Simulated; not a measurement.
# OSi, a composed functional: a self-consistent calculation at fixed positions

Program: an electronic-structure code (development build), plane waves with its own PAW datasets. The system is an isolated atom, molecule or cluster in a periodic box.

## Input

Lengths are in Å, energies in eV and positions fractional. Keys for the starting density, mixing and convergence are left out.

```yaml
crystal:
  lattice:
    - [12.637981, 0.0, 0.0]
    - [0.0, 9.898702, 0.0]
    - [0.0, 0.0, 11.186592]
  atoms:
    - { symbol: O, position: [0.306995, 0.864346, 0.666218] }
    - { symbol: Si, position: [0.179261, 0.810149, 0.787946] }
kpoints:
  mp_grid: { grid: [1, 1, 1], shift: [0.0, 0.0, 0.0] }
magnetization:
  spin_polarized: false
scf:
  occupations: { method: fermi_dirac }
  lower_state_search: "off"
hamiltonian:
  pseudopotentials: { kind: paw }
  xc: { exchange: r2scan, correlation: pbe }
basis:
  ecutwfc: 500
```

## Result

- Free energy: -1200.8871 eV per cell, -600.4436 eV per atom (its zero depends on the PAW datasets)
- Energy extrapolated to zero smearing: -1200.8870 eV per cell
- Valence electrons: 10
- k-points at the start of the run: 1
- Spin: not polarised

Electrons near each atom are the smooth valence density's integral over a sphere (radii in Å: O 0.95, Si 1.40). The spheres may overlap, only waves up to 11 Å⁻¹ are summed, and the values aren't ionic charges.

| Atom | Electrons |
|---|---|
| O 1 | 5.29 |
| Si 2 | 2.49 |

Long-wave Fourier components of the smooth valence density, as its integral over the cell times exp(-iG·r), in electrons:

| h k l | d, Å | Re | Im |
|---|---|---|---|
| 1 0 0 | 12.638 | -0.81 | -8.88 |
| 0 0 1 | 11.187 | -2.40 | 8.55 |
| 0 1 0 | 9.899 | 5.25 | 7.60 |
| 1 0 1 | 8.377 | 8.98 | 1.64 |
| 1 0 -1 | 8.377 | -6.18 | 2.91 |
| 1 1 0 | 7.793 | 5.78 | -5.16 |
| 1 -1 0 | 7.793 | -7.67 | -4.29 |
| 0 1 1 | 7.413 | -8.26 | 2.82 |
| 0 1 -1 | 7.413 | 4.76 | -6.12 |
| 1 1 1 | 6.394 | 3.53 | 7.66 |
| 1 1 -1 | 6.394 | -5.15 | -2.28 |
| 1 -1 1 | 6.394 | 6.04 | -5.96 |
| 1 -1 -1 | 6.394 | -1.34 | 7.11 |
| 2 0 0 | 6.319 | -6.09 | 1.85 |

This state isn't known to be the ground state.
